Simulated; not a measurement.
# FeYb3B4, a composed functional: a self-consistent calculation at fixed positions

Program: an electronic-structure code (development build), plane waves with its own PAW datasets. The cell is a known structure type with other elements put in, at an estimated volume. It was generated, and needn't be a real material.

## Input

Lengths are in Å, energies in eV and positions fractional. Keys for the starting density, mixing and convergence are left out.

```yaml
crystal:
  lattice:
    - [0.0, 4.467032, 0.0]
    - [3.43443, 0.0, 0.0]
    - [1.717215, 2.233516, -6.165591]
  atoms:
    - { symbol: Fe, position: [0.0, 0.5, 0.0] }
    - { symbol: Yb, position: [0.5, 0.0, 0.0] }
    - { symbol: Yb, position: [0.81111, 0.81111, 0.37778] }
    - { symbol: Yb, position: [0.18889, 0.18889, 0.62222] }
    - { symbol: B, position: [0.4598, 0.6252, 0.7496] }
    - { symbol: B, position: [0.7906, 0.6252, 0.7496] }
    - { symbol: B, position: [0.5402, 0.3748, 0.2504] }
    - { symbol: B, position: [0.2094, 0.3748, 0.2504] }
kpoints:
  mp_grid: { grid: [4, 5, 3], shift: [0.0, 0.5, 0.0] }
magnetization:
  spin_polarized: false
scf:
  occupations: { method: methfessel_paxton, width: 0.0209 }
  lower_state_search: standard
hamiltonian:
  pseudopotentials: { kind: paw }
  xc: { exchange: r2scan, correlation: pbe }
basis:
  ecutwfc: 500
```

## Result

- Free energy: -46519.7762 eV per cell, -5814.9720 eV per atom (its zero depends on the PAW datasets)
- Energy extrapolated to zero smearing: -46519.7762 eV per cell
- Valence electrons: 100
- k-points at the start of the run: 31
- Spin: not polarised

Electrons near each atom are the smooth valence density's integral over a sphere (radii in Å: Fe 1.40, Yb 1.40, B 1.15). The spheres may overlap, only waves up to 11 Å⁻¹ are summed, and the values aren't ionic charges.

| Atom | Electrons |
|---|---|
| Fe 1 | 16.19 |
| Yb 2 | 22.59 |
| Yb 3 | 22.52 |
| Yb 4 | 22.52 |
| B 5 | 3.46 |
| B 6 | 3.46 |
| B 7 | 3.46 |
| B 8 | 3.46 |

Long-wave Fourier components of the smooth valence density, as its integral over the cell times exp(-iG·r), in electrons:

| h k l | d, Å | Re | Im |
|---|---|---|---|
| 0 0 1 | 6.166 | 5.22 | 0.00 |
| 1 0 0 | 4.200 | 5.46 | 0.00 |
| 1 0 1 | 4.200 | 5.46 | 0.00 |
| 0 1 0 | 3.308 | 13.4 | 0.00 |
| 0 1 1 | 3.308 | 13.4 | 0.00 |
| 0 0 2 | 3.083 | 23.3 | 0.00 |
| 1 0 2 | 3.025 | -33.0 | 0.00 |
| 1 0 -1 | 3.025 | -33.0 | 0.00 |
| 1 1 1 | 2.723 | 7.29 | 0.00 |
| 1 -1 0 | 2.723 | 7.29 | 0.00 |
| 0 1 2 | 2.635 | -19.5 | 0.00 |
| 0 1 -1 | 2.635 | -19.5 | 0.00 |
| 1 1 0 | 2.491 | -45.4 | 0.00 |
| 1 1 2 | 2.491 | -45.4 | 0.00 |

This state isn't known to be the ground state.
